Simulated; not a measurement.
# Mn2S4Cs4, PBE +U: a self-consistent calculation at fixed positions

Program: an electronic-structure code (development build), plane waves with its own PAW datasets. The cell is strained, with displaced atoms. It was generated, and needn't be a real material.

## Input

Lengths are in Å, energies in eV and positions fractional. Keys for the starting density, mixing and convergence are left out.

```yaml
crystal:
  lattice:
    - [-0.022347, -0.013083, 6.295233]
    - [7.48124, -0.029294, -0.026441]
    - [3.725196, 6.809573, -3.174892]
  atoms:
    - { symbol: Mn, position: [0.281484, 0.953822, 0.050345] }
    - { symbol: Mn, position: [0.75739, 0.971643, 0.015913] }
    - { symbol: S, position: [0.828072, 0.320486, 0.751111] }
    - { symbol: S, position: [0.107699, 0.761221, 0.13882] }
    - { symbol: S, position: [0.588174, 0.090474, 0.179657] }
    - { symbol: S, position: [0.430036, 0.923141, 0.789989] }
    - { symbol: Cs, position: [0.124879, 0.188693, 0.29928] }
    - { symbol: Cs, position: [0.790038, 0.854281, 0.665343] }
    - { symbol: Cs, position: [0.381617, 0.483296, 0.68062] }
    - { symbol: Cs, position: [0.653297, 0.490692, 0.325237] }
  symmetry: { detect: false, time_reversal: true }
kpoints:
  mp_grid: { grid: [3, 3, 3], shift: [0.5, 0.0, 0.0] }
magnetization:
  spin_polarized: true
scf:
  occupations: { method: fermi_dirac, width: 0.1243 }
  lower_state_search: "off"
hamiltonian:
  pseudopotentials: { kind: paw }
  xc: pbe
  hubbard:
    projectors: all-electron-ortho-atomic
    sites: [{ species: Mn, l: d, u_eff: 5.83 }]
total_charge: -2
basis:
  ecutwfc: 420
```

## Result

- Free energy: -34076.0083 eV per cell, -3407.6008 eV per atom (its zero depends on the PAW datasets)
- Energy extrapolated to zero smearing: -34075.9006 eV per cell
- Valence electrons: 92
- k-points at the start of the run: 14
- Spin: collinear
- Total spin moment of the cell: about 0.6 μB

Electrons near each atom are the smooth valence density's integral over a sphere (radii in Å: Mn 1.40, S 1.32, Cs 1.40). The spheres may overlap, only waves up to 11 Å⁻¹ are summed, and the values aren't ionic charges. The spin moments are the program's own, from other spheres that don't overlap.

| Atom | Electrons | Spin moment, μB |
|---|---|---|
| Mn 1 | 14.96 | -2.97 |
| Mn 2 | 14.20 | 4.12 |
| S 3 | 5.38 | 0.01 |
| S 4 | 6.03 | 0.00 |
| S 5 | 5.47 | 0.01 |
| S 6 | 5.42 | 0.01 |
| Cs 7 | 6.75 | -0.01 |
| Cs 8 | 6.78 | 0.00 |
| Cs 9 | 6.79 | -0.01 |
| Cs 10 | 6.78 | 0.00 |

Long-wave Fourier components of the smooth valence density, as its integral over the cell times exp(-iG·r), in electrons:

| h k l | d, Å | Re | Im |
|---|---|---|---|
| 0 0 1 | 6.817 | 21.9 | -4.47 |
| 0 1 0 | 6.580 | 26.7 | 4.38 |
| 0 1 1 | 6.537 | 27.0 | 2.09 |
| 1 0 -1 | 5.724 | 5.34 | 1.33 |
| 1 0 0 | 5.706 | -6.77 | 4.55 |
| 1 -1 -1 | 4.834 | -2.36 | -1.53 |
| 1 1 0 | 4.800 | 2.18 | -1.02 |
| 1 -1 0 | 3.947 | -2.46 | 0.45 |
| 1 1 -1 | 3.940 | 3.77 | 3.63 |
| 1 -1 -2 | 3.940 | 0.54 | -2.76 |
| 1 1 1 | 3.910 | -4.98 | 1.23 |
| 0 1 -1 | 3.898 | 29.3 | 12.6 |
| 0 1 2 | 3.871 | 28.8 | -2.36 |
| 0 2 1 | 3.740 | 3.63 | 6.92 |

This state isn't known to be the ground state.
